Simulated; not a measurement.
# B4Co4Sm2, PBE: a self-consistent calculation at fixed positions

Program: an electronic-structure code (development build), plane waves with its own PAW datasets. The cell matches entry 1511005 of the Crystallography Open Database, at 0.969 times its volume per atom.

## Input

Lengths are in Å, energies in eV and positions fractional. Keys for the starting density, mixing and convergence are left out.

```yaml
crystal:
  lattice:
    - [-1.80832104, 1.80832104, 4.91586263]
    - [3.61664209, -3.61664209, 9.83172525]
    - [1.80832104, 1.80832104, -4.91586263]
  atoms:
    - { symbol: B, position: [0.375, 0.1875, 0.0] }
    - { symbol: B, position: [0.375, 0.6875, 0.0] }
    - { symbol: B, position: [0.625, 0.3125, 0.0] }
    - { symbol: B, position: [0.625, 0.8125, 0.0] }
    - { symbol: Co, position: [0.75, 0.125, 0.5] }
    - { symbol: Co, position: [0.75, 0.625, 0.5] }
    - { symbol: Co, position: [0.25, 0.375, 0.5] }
    - { symbol: Co, position: [0.25, 0.875, 0.5] }
    - { symbol: Sm, position: [0.0, 0.0, 0.0] }
    - { symbol: Sm, position: [0.0, 0.5, 0.0] }
kpoints:
  mp_grid: { grid: [5, 3, 7], shift: [0.0, 0.0, 0.0] }
magnetization:
  spin_polarized: true
scf:
  occupations: { method: gaussian, width: 0.0133 }
hamiltonian:
  pseudopotentials: { kind: paw }
  xc: pbe
basis:
  ecutwfc: 420
```

## Result

- Free energy: -37619.5211 eV per cell, -3761.9521 eV per atom (its zero depends on the PAW datasets)
- Energy extrapolated to zero smearing: -37619.5207 eV per cell
- Valence electrons: 112
- k-points at the start of the run: 53
- Spin: collinear
- Total spin moment of the cell: about 10.5 μB

Electrons near each atom are the smooth valence density's integral over a sphere (radii in Å: B 1.15, Co 1.39, Sm 1.40). The spheres may overlap, only waves up to 11 Å⁻¹ are summed, and the values aren't ionic charges. The spin moments are the program's own, from other spheres that don't overlap.

| Atom | Electrons | Spin moment, μB |
|---|---|---|
| B 1 | 2.69 | 0.00 |
| B 2 | 2.69 | 0.00 |
| B 3 | 2.69 | 0.00 |
| B 4 | 2.69 | 0.00 |
| Co 5 | 17.03 | -0.19 |
| Co 6 | 17.03 | -0.19 |
| Co 7 | 17.03 | -0.19 |
| Co 8 | 17.03 | -0.19 |
| Sm 9 | 13.88 | 5.32 |
| Sm 10 | 13.88 | 5.32 |

Long-wave Fourier components of the smooth valence density, as its integral over the cell times exp(-iG·r), in electrons:

| h k l | d, Å | Re | Im |
|---|---|---|---|
| 1 2 -1 | 4.916 | -35.6 | 0.00 |
| 1 0 -1 | 3.394 | 14.9 | 0.00 |
| 0 2 0 | 3.394 | 14.9 | 0.00 |
| 0 2 -1 | 3.394 | 14.9 | 0.00 |
| 1 0 0 | 3.394 | 14.9 | 0.00 |
| 1 -2 0 | 2.557 | -27.3 | 0.00 |
| 0 0 1 | 2.557 | -27.3 | 0.00 |
| 2 4 -2 | 2.458 | 54.7 | 0.00 |
| 2 2 -2 | 2.429 | 16.2 | 0.00 |
| 1 4 -1 | 2.429 | 16.2 | 0.00 |
| 1 4 -2 | 2.429 | 16.2 | 0.00 |
| 2 2 -1 | 2.429 | 16.2 | 0.00 |
| 1 2 -2 | 2.269 | 54.6 | 0.00 |
| 2 0 -1 | 2.269 | 54.6 | 0.00 |

This state isn't known to be the ground state. An open f shell has many self-consistent states, and a run often ends in a higher one.
